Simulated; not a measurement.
# Ge6La2Co2, a composed functional +U: a self-consistent calculation at fixed positions

Program: an electronic-structure code (development build), plane waves with its own PAW datasets. The cell is a slab in vacuum. It was generated, and needn't be a real material.

## Input

Lengths are in Å, energies in eV and positions fractional. Keys for the starting density, mixing and convergence are left out.

```yaml
crystal:
  lattice:
    - [12.162753, 0.0, 0.0]
    - [0.782467, -4.267381, 0.0]
    - [0.0, 0.0, 19.6545869]
  atoms:
    - { symbol: Ge, position: [0.327511, 0.841988, 0.44697257], spin: 0.0 }
    - { symbol: Ge, position: [0.984335, 0.047805, 0.54117673], spin: 0.0 }
    - { symbol: La, position: [0.136272, 0.409237, 0.45327858], spin: 0.0 }
    - { symbol: La, position: [0.808032, 0.61283, 0.55847795], spin: 0.0 }
    - { symbol: Ge, position: [0.52263, 0.744711, 0.47570566], spin: 0.0 }
    - { symbol: Ge, position: [0.21502, 0.909044, 0.56753098], spin: 0.0 }
    - { symbol: Ge, position: [0.714125, 0.204629, 0.43246902], spin: 0.0 }
    - { symbol: Ge, position: [0.377162, 0.292162, 0.52059193], spin: 0.0 }
    - { symbol: Co, position: [0.930481, 0.081823, 0.44329156], spin: 3.0 }
    - { symbol: Co, position: [0.586166, 0.228959, 0.52190836], spin: -3.0 }
kpoints:
  mp_grid: { grid: [2, 4, 1], shift: [0.0, 0.0, 0.0] }
magnetization:
  spin_polarized: true
scf:
  occupations: { method: methfessel_paxton, width: 0.0251 }
hamiltonian:
  pseudopotentials: { kind: paw }
  xc: { exchange: { pbe: 0.89, b88: 0.11 }, correlation: lyp }
  hubbard:
    projectors: all-electron-ortho-atomic
    sites: [{ species: Co, l: d, u_eff: 2.66 }]
efield:
  axis: 3
  dipole_correction: true
  amplitude: 0.087
basis:
  ecutwfc: 420
```

## Result

- Free energy: -48520.3109 eV per cell, -4852.0311 eV per atom (its zero depends on the PAW datasets)
- Energy extrapolated to zero smearing: -48520.3110 eV per cell
- Valence electrons: 140
- k-points at the start of the run: 6
- Spin: collinear
- Total spin moment of the cell: about 0.5 μB

Electrons near each atom are the smooth valence density's integral over a sphere (radii in Å: Ge 1.40, La 1.40, Co 1.39). The spheres may overlap, only waves up to 11 Å⁻¹ are summed, and the values aren't ionic charges. The spin moments are the program's own, from other spheres that don't overlap.

| Atom | Electrons | Spin moment, μB |
|---|---|---|
| Ge 1 | 13.01 | 0.01 |
| Ge 2 | 13.34 | -0.01 |
| La 3 | 8.21 | -0.02 |
| La 4 | 8.13 | 0.03 |
| Ge 5 | 12.92 | 0.06 |
| Ge 6 | 12.66 | -0.01 |
| Ge 7 | 12.73 | 0.00 |
| Ge 8 | 12.84 | 0.02 |
| Co 9 | 16.63 | 1.61 |
| Co 10 | 16.54 | -1.51 |

Long-wave Fourier components of the smooth valence density, as the integral over the cell of the density times exp(-iG·r), in electrons:

| h k l | d, Å | Re | Im |
|---|---|---|---|
| 0 0 1 | 19.655 | -132 | -4.18 |
| 1 0 0 | 11.963 | -5.13 | -0.93 |
| 1 0 1 | 10.219 | 10.5 | 2.00 |
| 1 0 -1 | 10.219 | 2.20 | 0.00 |
| 0 0 2 | 9.827 | 109 | 7.42 |
| 1 0 2 | 7.594 | -16.8 | -2.82 |
| 1 0 -2 | 7.594 | -2.45 | 0.50 |
| 0 0 3 | 6.551 | -78.3 | -9.02 |
| 2 0 0 | 5.982 | 5.27 | 6.60 |
| 1 0 3 | 5.746 | 22.4 | 3.08 |
| 1 0 -3 | 5.746 | 5.72 | -0.48 |
| 2 0 1 | 5.723 | -4.36 | -6.61 |
| 2 0 -1 | 5.723 | -9.44 | -5.70 |
| 2 0 2 | 5.110 | 6.35 | 5.52 |

This state isn't known to be the ground state.
